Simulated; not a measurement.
# CoO4H2Gd2As2, a composed functional: a self-consistent calculation at fixed positions

Program: an electronic-structure code (development build), plane waves with its own PAW datasets. The cell is a stack of two films. It was generated, and needn't be a real material.

## Input

Lengths are in Å, energies in eV and positions fractional. Keys for the starting density, mixing and convergence are left out.

```yaml
crystal:
  lattice:
    - [3.614174, -0.003214, -0.005795]
    - [-1.804302, -3.112552, 0.003385]
    - [-0.02084, -0.002025, 12.90682]
  atoms:
    - { symbol: Co, position: [0.830226, 0.415318, 0.183259], spin: 3.0 }
    - { symbol: O, position: [0.498302, 0.743742, 0.2444] }
    - { symbol: O, position: [0.16483, 0.086836, 0.121394] }
    - { symbol: H, position: [0.498833, 0.746, 0.027176] }
    - { symbol: H, position: [0.166116, 0.072923, 0.064869] }
    - { symbol: Gd, position: [0.317491, 0.14282, 0.917913], spin: -7.0 }
    - { symbol: Gd, position: [0.639023, 0.80649, 0.623782], spin: 7.0 }
    - { symbol: As, position: [0.981887, 0.479935, 0.516333] }
    - { symbol: As, position: [0.628993, 0.806588, 0.361785] }
    - { symbol: O, position: [0.31123, 0.146151, 0.672273] }
    - { symbol: O, position: [0.640328, 0.810385, 0.868204] }
kpoints:
  mp_grid: { grid: [6, 6, 2], shift: [0.0, 0.0, 0.0] }
magnetization:
  spin_polarized: true
scf:
  occupations: { method: fermi_dirac }
hamiltonian:
  pseudopotentials: { kind: paw }
  xc: { exchange: { b88: 0.32, slater: 0.68 }, correlation: pbe }
basis:
  ecutwfc: 420
```

## Result

- Free energy: -35170.1330 eV per cell, -3197.2848 eV per atom (its zero depends on the PAW datasets)
- Energy extrapolated to zero smearing: -35170.0507 eV per cell
- Valence electrons: 109
- k-points at the start of the run: 40
- Spin: collinear
- Total spin moment of the cell: about 2.2 μB

Electrons near each atom are the smooth valence density's integral over a sphere (radii in Å: Co 1.39, O 0.95, H 0.66, Gd 1.40, As 1.40). The spheres may overlap, only waves up to 11 Å⁻¹ are summed, and the values aren't ionic charges. The spin moments are the program's own, from other spheres that don't overlap.

| Atom | Electrons | Spin moment, μB |
|---|---|---|
| Co 1 | 16.12 | 2.26 |
| O 2 | 5.85 | 0.05 |
| O 3 | 6.00 | 0.03 |
| H 4 | 0.58 | 0.04 |
| H 5 | 1.95 | 0.00 |
| Gd 6 | 15.98 | -6.53 |
| Gd 7 | 16.40 | 6.54 |
| As 8 | 14.39 | -0.09 |
| As 9 | 14.98 | 0.00 |
| O 10 | 5.66 | -0.05 |
| O 11 | 5.69 | 0.03 |

Long-wave Fourier components of the smooth valence density, as its integral over the cell times exp(-iG·r), in electrons:

| h k l | d, Å | Re | Im |
|---|---|---|---|
| 0 0 1 | 12.907 | -6.95 | -5.09 |
| 0 0 2 | 6.453 | 1.37 | -9.58 |
| 0 0 3 | 4.302 | -7.44 | 27.6 |
| 0 0 4 | 3.227 | -23.8 | 17.3 |
| 1 0 0 | 3.128 | -9.35 | 12.9 |
| 1 -1 0 | 3.124 | 2.78 | 5.52 |
| 0 1 0 | 3.114 | 1.62 | 6.81 |
| 1 0 -1 | 3.042 | -15.0 | -7.53 |
| 1 0 1 | 3.038 | 10.5 | -21.5 |
| 1 -1 -1 | 3.038 | 4.37 | -31.8 |
| 1 -1 1 | 3.034 | 9.63 | -7.49 |
| 0 1 1 | 3.027 | 11.0 | -5.05 |
| 0 1 -1 | 3.027 | 8.03 | -31.0 |
| 1 0 -2 | 2.818 | 3.40 | 3.00 |

This state isn't known to be the ground state.
